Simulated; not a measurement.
# Si2Fe2B, r2SCAN: a self-consistent calculation at fixed positions

Program: an electronic-structure code (development build), plane waves with its own PAW datasets. The cell is a crystal's, with a point defect. It was generated, and needn't be a real material.

## Input

Lengths are in Å, energies in eV and positions fractional. Keys for the starting density, mixing and convergence are left out.

```yaml
crystal:
  lattice:
    - [5.880485, -0.112571, -0.078162]
    - [-0.056286, 3.032112, -0.015079]
    - [-0.039081, -0.015079, 2.938404]
  atoms:
    - { symbol: Si, position: [0.989148, 0.989273, 0.995693] }
    - { symbol: Si, position: [0.491062, 0.992028, 0.020124] }
    - { symbol: Fe, position: [0.260215, 0.503587, 0.50672] }
    - { symbol: Fe, position: [0.748885, 0.47998, 0.500562] }
    - { symbol: B, position: [0.052683, 0.50841, 0.938996] }
kpoints:
  mp_grid: { grid: [3, 6, 6], shift: [0.5, 0.5, 0.5] }
magnetization:
  spin_polarized: false
scf:
  occupations: { method: gaussian, width: 0.0442 }
  lower_state_search: "off"
hamiltonian:
  pseudopotentials: { kind: paw }
  xc: r2scan
basis:
  ecutwfc: 500
```

## Result

- Free energy: -10400.3360 eV per cell, -2080.0672 eV per atom (its zero depends on the PAW datasets)
- Energy extrapolated to zero smearing: -10400.3304 eV per cell
- Valence electrons: 43
- k-points at the start of the run: 54
- Spin: not polarised

Electrons near each atom are the smooth valence density's integral over a sphere (radii in Å: Si 1.40, Fe 1.40, B 1.15). The spheres may overlap, only waves up to 11 Å⁻¹ are summed, and the values aren't ionic charges.

| Atom | Electrons |
|---|---|
| Si 1 | 5.06 |
| Si 2 | 3.50 |
| Fe 3 | 16.51 |
| Fe 4 | 16.01 |
| B 5 | 4.38 |

Long-wave Fourier components of the smooth valence density, as its integral over the cell times exp(-iG·r), in electrons:

| h k l | d, Å | Re | Im |
|---|---|---|---|
| 1 0 0 | 5.876 | 1.37 | -0.78 |
| 0 1 0 | 3.030 | -22.4 | -0.95 |
| 2 0 0 | 2.938 | -19.4 | 0.57 |
| 0 0 1 | 2.938 | -19.3 | 1.04 |
| 1 -1 0 | 2.736 | -2.14 | 0.41 |
| 1 0 -1 | 2.656 | 1.51 | -1.01 |
| 1 1 0 | 2.653 | 1.18 | 0.59 |
| 1 0 1 | 2.600 | 2.59 | 0.16 |
| 2 -1 0 | 2.151 | 17.5 | -1.47 |
| 0 1 -1 | 2.121 | 17.2 | 1.71 |
| 2 0 -1 | 2.106 | 18.4 | -1.30 |
| 0 1 1 | 2.098 | 16.9 | 0.26 |
| 2 1 0 | 2.071 | 16.7 | 0.45 |
| 2 0 1 | 2.050 | 18.0 | -1.57 |

This state isn't known to be the ground state.
